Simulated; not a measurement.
# Lu2Ge2Al, LDA: a self-consistent calculation at fixed positions

Program: an electronic-structure code (development build), plane waves with its own PAW datasets. The cell is a known structure type with other elements put in, at an estimated volume. It was generated, and needn't be a real material.

## Input

Lengths are in Å, energies in eV and positions fractional. Keys for the starting density, mixing and convergence are left out.

```yaml
crystal:
  lattice:
    - [0.0, 0.0, 4.034267]
    - [4.242988, -2.854539, 2.017133]
    - [4.242988, 2.854539, -2.017133]
  atoms:
    - { symbol: Lu, position: [0.5, 0.71113, 0.71113] }
    - { symbol: Lu, position: [0.5, 0.28887, 0.28887] }
    - { symbol: Ge, position: [0.7893, 0.7107, 0.2893] }
    - { symbol: Ge, position: [0.2107, 0.2893, 0.7107] }
    - { symbol: Al, position: [0.0, 0.0, 0.0] }
kpoints:
  mp_grid: { grid: [6, 4, 4], shift: [0.5, 0.0, 0.0] }
magnetization:
  spin_polarized: false
scf:
  occupations: { method: fermi_dirac }
  lower_state_search: "off"
hamiltonian:
  pseudopotentials: { kind: paw }
  xc: lda
basis:
  ecutwfc: 420
```

## Result

- Free energy: -37933.9538 eV per cell, -7586.7908 eV per atom (its zero depends on the PAW datasets)
- Energy extrapolated to zero smearing: -37933.9222 eV per cell
- Valence electrons: 81
- k-points at the start of the run: 30
- Spin: not polarised

Electrons near each atom are the smooth valence density's integral over a sphere (radii in Å: Lu 1.40, Ge 1.40, Al 1.40). The spheres may overlap, only waves up to 11 Å⁻¹ are summed, and the values aren't ionic charges.

| Atom | Electrons |
|---|---|
| Lu 1 | 22.93 |
| Lu 2 | 22.93 |
| Ge 3 | 13.25 |
| Ge 4 | 13.25 |
| Al 5 | 2.20 |

Long-wave Fourier components of the smooth valence density, as its integral over the cell times exp(-iG·r), in electrons:

| h k l | d, Å | Re | Im |
|---|---|---|---|
| 0 0 1 | 4.737 | -14.4 | 0.00 |
| 0 1 0 | 4.737 | -14.4 | 0.00 |
| 0 1 1 | 4.243 | -11.6 | 0.00 |
| 1 1 0 | 3.643 | -11.3 | 0.00 |
| 1 0 -1 | 3.643 | -11.3 | 0.00 |
| 1 0 0 | 3.295 | -30.4 | 0.00 |
| 1 1 -1 | 3.295 | -30.4 | 0.00 |
| 0 1 -1 | 2.854 | 17.0 | 0.00 |
| 1 1 1 | 2.602 | 32.2 | 0.00 |
| 1 0 -2 | 2.602 | 32.2 | 0.00 |
| 1 2 0 | 2.602 | 32.2 | 0.00 |
| 1 -1 -1 | 2.602 | 32.2 | 0.00 |
| 0 1 2 | 2.535 | 16.4 | 0.00 |
| 0 2 1 | 2.535 | 16.4 | 0.00 |

This state isn't known to be the ground state.
